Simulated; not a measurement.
# W4Te8, a composed functional: a self-consistent calculation at fixed positions

Program: an electronic-structure code (development build), plane waves with its own PAW datasets. The cell matches entry 2310355 of the Crystallography Open Database, at 1.012 times its volume per atom.

## Input

Lengths are in Å, energies in eV and positions fractional. Keys for the starting density, mixing and convergence are left out.

```yaml
crystal:
  lattice:
    - [6.306085, 0.0, 0.0]
    - [0.0, 3.509403, 0.0]
    - [0.0, 0.0, 14.123943]
  atoms:
    - { symbol: W, position: [0.5414, 0.0, 0.9851] }
    - { symbol: W, position: [0.4586, 0.5, 0.4851] }
    - { symbol: W, position: [0.9005, 0.5, 0.0] }
    - { symbol: W, position: [0.0995, 0.0, 0.5] }
    - { symbol: Te, position: [0.2941, 0.5, 0.0965] }
    - { symbol: Te, position: [0.7059, 0.0, 0.5965] }
    - { symbol: Te, position: [0.3559, 0.0, 0.3449] }
    - { symbol: Te, position: [0.6441, 0.5, 0.8449] }
    - { symbol: Te, position: [0.8517, 0.5, 0.3893] }
    - { symbol: Te, position: [0.1483, 0.0, 0.8893] }
    - { symbol: Te, position: [0.8002, 0.0, 0.14] }
    - { symbol: Te, position: [0.1998, 0.5, 0.64] }
kpoints:
  mp_grid: { grid: [3, 5, 2], shift: [0.5, 0.5, 0.0] }
magnetization:
  spin_polarized: false
scf:
  occupations: { method: gaussian, width: 0.1281 }
  lower_state_search: "off"
hamiltonian:
  pseudopotentials: { kind: paw }
  xc: { exchange: { pbe: 0.79, rpbe: 0.21 }, correlation: lda }
basis:
  ecutwfc: 420
```

## Result

- Free energy: -98222.6249 eV per cell, -8185.2187 eV per atom (its zero depends on the PAW datasets)
- Energy extrapolated to zero smearing: -98222.6222 eV per cell
- Valence electrons: 184
- k-points at the start of the run: 12
- Spin: not polarised

Electrons near each atom are the smooth valence density's integral over a sphere (radii in Å: W 1.40, Te 1.40). The spheres may overlap, only waves up to 11 Å⁻¹ are summed, and the values aren't ionic charges.

| Atom | Electrons |
|---|---|
| W 1 | 12.48 |
| W 2 | 12.48 |
| W 3 | 12.49 |
| W 4 | 12.49 |
| Te 5 | 14.23 |
| Te 6 | 14.23 |
| Te 7 | 14.28 |
| Te 8 | 14.28 |
| Te 9 | 14.23 |
| Te 10 | 14.23 |
| Te 11 | 14.28 |
| Te 12 | 14.28 |

Long-wave Fourier components of the smooth valence density, as its integral over the cell times exp(-iG·r), in electrons:

| h k l | d, Å | Re | Im |
|---|---|---|---|
| 0 0 2 | 7.062 | 48.0 | 4.42 |
| 1 0 0 | 6.306 | -3.25 | 0.00 |
| 1 0 1 | 5.758 | 0.72 | 9.71 |
| 1 0 -1 | 5.758 | -0.72 | 9.71 |
| 1 0 2 | 4.704 | 1.57 | -4.64 |
| 1 0 -2 | 4.704 | 1.57 | 4.64 |
| 1 0 3 | 3.773 | -0.10 | -6.28 |
| 1 0 -3 | 3.773 | 0.10 | -6.28 |
| 0 0 4 | 3.531 | -38.1 | -6.99 |
| 0 1 1 | 3.406 | 0.38 | -6.42 |
| 0 1 -1 | 3.406 | 0.38 | 6.42 |
| 2 0 0 | 3.153 | -24.6 | 0.00 |
| 1 0 4 | 3.081 | -4.98 | 12.4 |
| 1 0 -4 | 3.081 | -4.98 | -12.4 |

This state isn't known to be the ground state.
